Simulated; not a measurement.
# EuGa2Al2, PBE with spin-orbit coupling: a self-consistent calculation at fixed positions

Program: an electronic-structure code (development build), plane waves with its own PAW datasets. The cell is a known structure type with other elements put in, at an estimated volume. It was generated, and needn't be a real material.

## Input

Lengths are in Å, energies in eV and positions fractional. Keys for the starting density, mixing and convergence are left out.

```yaml
crystal:
  lattice:
    - [2.130495, 3.690123, 0.0]
    - [-2.130495, 3.690123, 0.0]
    - [0.0, 0.0, 7.397877]
  atoms:
    - { symbol: Eu, position: [0.0, 0.0, 0.0], spin: 7, spin_axis: [0.0, 0.0, 1.0] }
    - { symbol: Ga, position: [0.33333, 0.33334, 0.2617] }
    - { symbol: Ga, position: [0.66667, 0.66666, 0.7383] }
    - { symbol: Al, position: [0.33333, 0.33334, 0.6298] }
    - { symbol: Al, position: [0.66667, 0.66666, 0.3702] }
kpoints:
  mp_grid: { grid: [5, 5, 3], shift: [0.0, 0.0, 0.0] }
magnetization:
  noncollinear: true
  spin_orbit: true
scf:
  occupations: { method: fermi_dirac }
hamiltonian:
  pseudopotentials: { kind: paw_fr }
  xc: pbe
basis:
  ecutwfc: 420
```

## Result

- Free energy: -17418.2204 eV per cell, -3483.6441 eV per atom (its zero depends on the PAW datasets)
- Energy extrapolated to zero smearing: -17418.1476 eV per cell
- Valence electrons: 49
- k-points at the start of the run: 12
- Spin: spinor wavefunctions
- Total spin moment of the cell: about (0.0, 0.0, 6.8) μB

Electrons near each atom are the smooth valence density's integral over a sphere (radii in Å: Eu 1.40, Ga 1.40, Al 1.40). The spheres may overlap, only waves up to 11 Å⁻¹ are summed, and the values aren't ionic charges. The spin moments are the program's own, under a smooth weight round each atom that overlaps its neighbours', so an atom can show some of a neighbour's spin and they needn't add up to the total.

| Atom | Electrons | Spin moment (x, y, z), μB |
|---|---|---|
| Eu 1 | 14.75 | 0.00, 0.00, 6.27 |
| Ga 2 | 12.16 | 0.00, 0.00, 0.01 |
| Ga 3 | 12.16 | 0.00, 0.00, 0.01 |
| Al 4 | 2.01 | 0.00, 0.00, -0.01 |
| Al 5 | 2.01 | 0.00, 0.00, -0.01 |

Long-wave Fourier components of the smooth valence density, as its integral over the cell times exp(-iG·r), in electrons:

| h k l | d, Å | Re | Im |
|---|---|---|---|
| 0 0 1 | 7.398 | 10.2 | 0.00 |
| 0 0 2 | 3.699 | -8.78 | 0.00 |
| 1 0 0 | 3.690 | 0.27 | 0.00 |
| 0 1 0 | 3.690 | 0.27 | 0.00 |
| 1 1 0 | 3.690 | 0.27 | 0.00 |
| 1 0 1 | 3.302 | -4.06 | 0.00 |
| 1 0 -1 | 3.302 | 27.2 | 0.00 |
| 0 1 1 | 3.302 | -4.06 | 0.00 |
| 0 1 -1 | 3.302 | 27.2 | 0.00 |
| 1 1 1 | 3.302 | 27.2 | 0.00 |
| 1 1 -1 | 3.302 | -4.06 | 0.00 |
| 1 0 2 | 2.612 | 18.6 | 0.00 |
| 1 0 -2 | 2.612 | 15.0 | 0.00 |
| 0 1 2 | 2.612 | 18.6 | 0.00 |

This state isn't known to be the ground state.
